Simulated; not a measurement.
# O8F2Yb2, a composed functional: a self-consistent calculation at fixed positions

Program: an electronic-structure code (development build), plane waves with its own PAW datasets. The cell is a known structure type with other elements put in, then strained and with its atoms displaced. It was generated, and needn't be a real material.

## Input

Lengths are in Å, energies in eV and positions fractional. Keys for the starting density, mixing and convergence are left out.

```yaml
crystal:
  lattice:
    - [-3.3706, 3.358656, 3.036981]
    - [3.412805, -3.403566, 3.135423]
    - [3.441733, 3.474698, -3.08773]
  atoms:
    - { symbol: O, position: [0.540496, 0.349998, 0.187553] }
    - { symbol: O, position: [0.099288, 0.407991, 0.304862] }
    - { symbol: O, position: [0.160617, 0.34582, 0.814377] }
    - { symbol: O, position: [0.107252, 0.815557, 0.697297] }
    - { symbol: O, position: [0.213883, 0.900851, 0.311437] }
    - { symbol: O, position: [0.656932, 0.464877, 0.814933] }
    - { symbol: O, position: [0.604123, 0.900872, 0.694567] }
    - { symbol: O, position: [0.655174, 0.839913, 0.190598] }
    - { symbol: F, position: [0.51285, 0.513939, 0.010656] }
    - { symbol: F, position: [0.249866, 0.759, 0.497919] }
    - { symbol: Yb, position: [0.998095, 0.004502, 0.994234] }
    - { symbol: Yb, position: [0.757916, 0.253332, 0.509278] }
kpoints:
  mp_grid: { grid: [4, 4, 4], shift: [0.5, 0.5, 0.5] }
magnetization:
  spin_polarized: false
scf:
  occupations: { method: methfessel_paxton, width: 0.0112 }
  lower_state_search: "off"
hamiltonian:
  pseudopotentials: { kind: paw }
  xc: { exchange: rpw86, correlation: pbe }
basis:
  ecutwfc: 420
```

## Result

- Free energy: -33914.6470 eV per cell, -2826.2206 eV per atom (its zero depends on the PAW datasets)
- Energy extrapolated to zero smearing: -33914.6471 eV per cell
- Valence electrons: 110
- k-points at the start of the run: 32
- Spin: not polarised

Electrons near each atom are the smooth valence density's integral over a sphere (radii in Å: O 0.95, F 0.96, Yb 1.40). The spheres may overlap, only waves up to 11 Å⁻¹ are summed, and the values aren't ionic charges.

| Atom | Electrons |
|---|---|
| O 1 | 5.47 |
| O 2 | 5.46 |
| O 3 | 5.49 |
| O 4 | 5.48 |
| O 5 | 5.49 |
| O 6 | 5.49 |
| O 7 | 5.49 |
| O 8 | 5.51 |
| F 9 | 6.65 |
| F 10 | 6.60 |
| Yb 11 | 22.14 |
| Yb 12 | 22.02 |

Long-wave Fourier components of the smooth valence density, as its integral over the cell times exp(-iG·r), in electrons:

| h k l | d, Å | Re | Im |
|---|---|---|---|
| 0 0 1 | 4.890 | 0.84 | 1.48 |
| 1 -1 0 | 4.788 | 1.18 | 0.97 |
| 0 1 0 | 4.618 | 11.5 | -11.0 |
| 0 1 -1 | 4.614 | 9.02 | 8.57 |
| 1 0 -1 | 4.554 | 11.3 | -11.3 |
| 1 0 0 | 4.546 | 12.0 | 11.7 |
| 1 -1 -1 | 3.426 | 50.0 | 0.37 |
| 1 -1 1 | 3.416 | 50.2 | 0.58 |
| 1 1 -1 | 3.086 | -0.89 | -1.07 |
| 0 1 1 | 2.769 | 5.88 | 6.94 |
| 0 1 -2 | 2.766 | 6.72 | -7.11 |
| 1 0 -2 | 2.756 | 3.47 | 3.99 |
| 1 0 1 | 2.750 | 3.57 | -3.59 |
| 1 -2 0 | 2.746 | 4.67 | -5.69 |

This state isn't known to be the ground state.
